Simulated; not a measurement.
# Rh2Ge2Sm, r2SCAN +U with spin-orbit coupling: a self-consistent calculation at fixed positions

Program: an electronic-structure code (development build), plane waves with its own PAW datasets. The cell is strained, with displaced atoms. It was generated, and needn't be a real material.

## Input

Lengths are in Å, energies in eV and positions fractional. Keys for the starting density, mixing and convergence are left out.

```yaml
crystal:
  lattice:
    - [0.03532, 4.226416, -0.041728]
    - [4.265951, 0.03532, -0.024095]
    - [2.180915, 2.183307, -5.223089]
  atoms:
    - { symbol: Rh, position: [0.726979, 0.210669, 0.523587] }
    - { symbol: Rh, position: [0.231877, 0.67099, 0.51899] }
    - { symbol: Ge, position: [0.275087, 0.323441, 0.301803] }
    - { symbol: Ge, position: [0.675731, 0.609203, 0.739985] }
    - { symbol: Sm, position: [0.060118, 0.964109, 0.992231] }
kpoints:
  mp_grid: { grid: [5, 5, 4], shift: [0.5, 0.0, 0.0] }
magnetization:
  noncollinear: true
  spin_orbit: true
scf:
  occupations: { method: fermi_dirac }
hamiltonian:
  pseudopotentials: { kind: paw_fr }
  xc: r2scan
  hubbard:
    projectors: all-electron-ortho-atomic
    sites: [{ species: Sm, l: f, u: 6.3, j: 0.77 }]
basis:
  ecutwfc: 500
```

## Result

- Free energy: -29657.1638 eV per cell, -5931.4328 eV per atom (its zero depends on the PAW datasets)
- Energy extrapolated to zero smearing: -29657.1225 eV per cell
- Valence electrons: 78
- k-points at the start of the run: 51
- Spin: spinor wavefunctions, with every site's spin moment under 0.01 μB

Electrons near each atom are the smooth valence density's integral over a sphere (radii in Å: Rh 1.40, Ge 1.40, Sm 1.40). The spheres may overlap, only waves up to 11 Å⁻¹ are summed, and the values aren't ionic charges.

| Atom | Electrons |
|---|---|
| Rh 1 | 16.62 |
| Rh 2 | 16.61 |
| Ge 3 | 13.59 |
| Ge 4 | 13.51 |
| Sm 5 | 13.83 |

Eigenvalues of the Hubbard occupation matrices (spin and orbital together):

- Sm 5 4f: 0.00 0.00 0.00 0.00 0.00 0.00 0.00 0.00 0.98 0.98 0.98 0.98 0.99 0.99

Long-wave Fourier components of the smooth valence density, as its integral over the cell times exp(-iG·r), in electrons:

| h k l | d, Å | Re | Im |
|---|---|---|---|
| 0 0 1 | 5.189 | -20.7 | 5.09 |
| 0 1 1 | 3.961 | -0.26 | 2.67 |
| 1 0 1 | 3.941 | -9.01 | -4.01 |
| 0 1 0 | 3.930 | -5.86 | -1.63 |
| 1 0 0 | 3.887 | 3.02 | -5.11 |
| 1 1 1 | 3.027 | 6.26 | -4.49 |
| 1 -1 0 | 2.977 | 4.65 | -0.87 |
| 1 0 2 | 2.703 | 19.5 | -3.50 |
| 0 1 2 | 2.702 | 20.3 | 1.39 |
| 0 1 -1 | 2.672 | 24.6 | 7.80 |
| 1 0 -1 | 2.651 | 24.6 | 1.94 |
| 1 1 2 | 2.640 | 29.6 | 4.33 |
| 0 0 2 | 2.595 | 9.52 | 0.08 |
| 1 1 0 | 2.590 | 14.6 | 4.31 |

A later search on this cell and these settings reached a state 686 meV per atom lower, so the state above isn't the ground state. An open f shell has many self-consistent states, and a run often ends in a higher one.
